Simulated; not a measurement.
# Sr2MgC6B2, BLYP: a self-consistent calculation at fixed positions

Program: an electronic-structure code (development build), plane waves with its own PAW datasets. The cell is a known structure type with other elements put in, then strained and with its atoms displaced. It was generated, and needn't be a real material.

## Input

Lengths are in Å, energies in eV and positions fractional. Keys for the starting density, mixing and convergence are left out.

```yaml
crystal:
  lattice:
    - [0.022072, 5.117859, 0.139837]
    - [4.526717, -2.539574, -0.140023]
    - [3.022496, -0.132607, -5.344543]
  atoms:
    - { symbol: Sr, position: [0.293759, 0.575086, 0.184237] }
    - { symbol: Sr, position: [0.710359, 0.428847, 0.816534] }
    - { symbol: Mg, position: [0.506323, 0.005845, 0.499089] }
    - { symbol: C, position: [0.748113, 0.95939, 0.76601] }
    - { symbol: C, position: [0.793911, 0.054309, 0.229253] }
    - { symbol: C, position: [0.25597, 0.044845, 0.233445] }
    - { symbol: C, position: [0.223164, 0.956845, 0.768335] }
    - { symbol: C, position: [0.232675, 0.461231, 0.661831] }
    - { symbol: C, position: [0.76276, 0.533663, 0.33794] }
    - { symbol: B, position: [0.061712, 0.130175, 0.737384] }
    - { symbol: B, position: [0.931419, 0.867241, 0.262513] }
kpoints:
  mp_grid: { grid: [4, 5, 4], shift: [0.5, 0.5, 0.5] }
magnetization:
  spin_polarized: false
scf:
  occupations: { method: gaussian, width: 0.0131 }
  lower_state_search: "off"
hamiltonian:
  pseudopotentials: { kind: paw }
  xc: blyp
basis:
  ecutwfc: 420
```

## Result

- Free energy: -10846.7152 eV per cell, -986.0650 eV per atom (its zero depends on the PAW datasets)
- Energy extrapolated to zero smearing: -10846.7147 eV per cell
- Valence electrons: 60
- k-points at the start of the run: 40
- Spin: not polarised

Electrons near each atom are the smooth valence density's integral over a sphere (radii in Å: Sr 1.40, Mg 1.40, C 1.06, B 1.15). The spheres may overlap, only waves up to 11 Å⁻¹ are summed, and the values aren't ionic charges.

| Atom | Electrons |
|---|---|
| Sr 1 | 8.29 |
| Sr 2 | 8.28 |
| Mg 3 | 10.19 |
| C 4 | 3.94 |
| C 5 | 3.90 |
| C 6 | 3.86 |
| C 7 | 3.84 |
| C 8 | 3.94 |
| C 9 | 3.94 |
| B 10 | 4.87 |
| B 11 | 4.84 |

Long-wave Fourier components of the smooth valence density, as its integral over the cell times exp(-iG·r), in electrons:

| h k l | d, Å | Re | Im |
|---|---|---|---|
| 0 0 1 | 5.291 | -5.09 | -0.06 |
| 0 1 1 | 4.381 | -2.72 | 0.40 |
| 1 0 0 | 4.350 | -6.18 | 0.41 |
| 1 -1 0 | 4.213 | -5.30 | 0.09 |
| 1 -1 -1 | 3.967 | 1.92 | 0.06 |
| 0 1 0 | 3.914 | 5.34 | -0.51 |
| 1 0 1 | 3.830 | 2.04 | -0.19 |
| 1 0 -1 | 3.030 | 9.04 | -0.29 |
| 0 1 2 | 3.010 | 5.24 | -0.20 |
| 1 -1 1 | 2.880 | 8.85 | -0.06 |
| 1 -1 -2 | 2.652 | -18.5 | 0.06 |
| 0 0 2 | 2.646 | -10.8 | 0.03 |
| 1 1 1 | 2.614 | 13.5 | -0.92 |
| 1 -2 -1 | 2.593 | 13.7 | 0.36 |

This state isn't known to be the ground state.
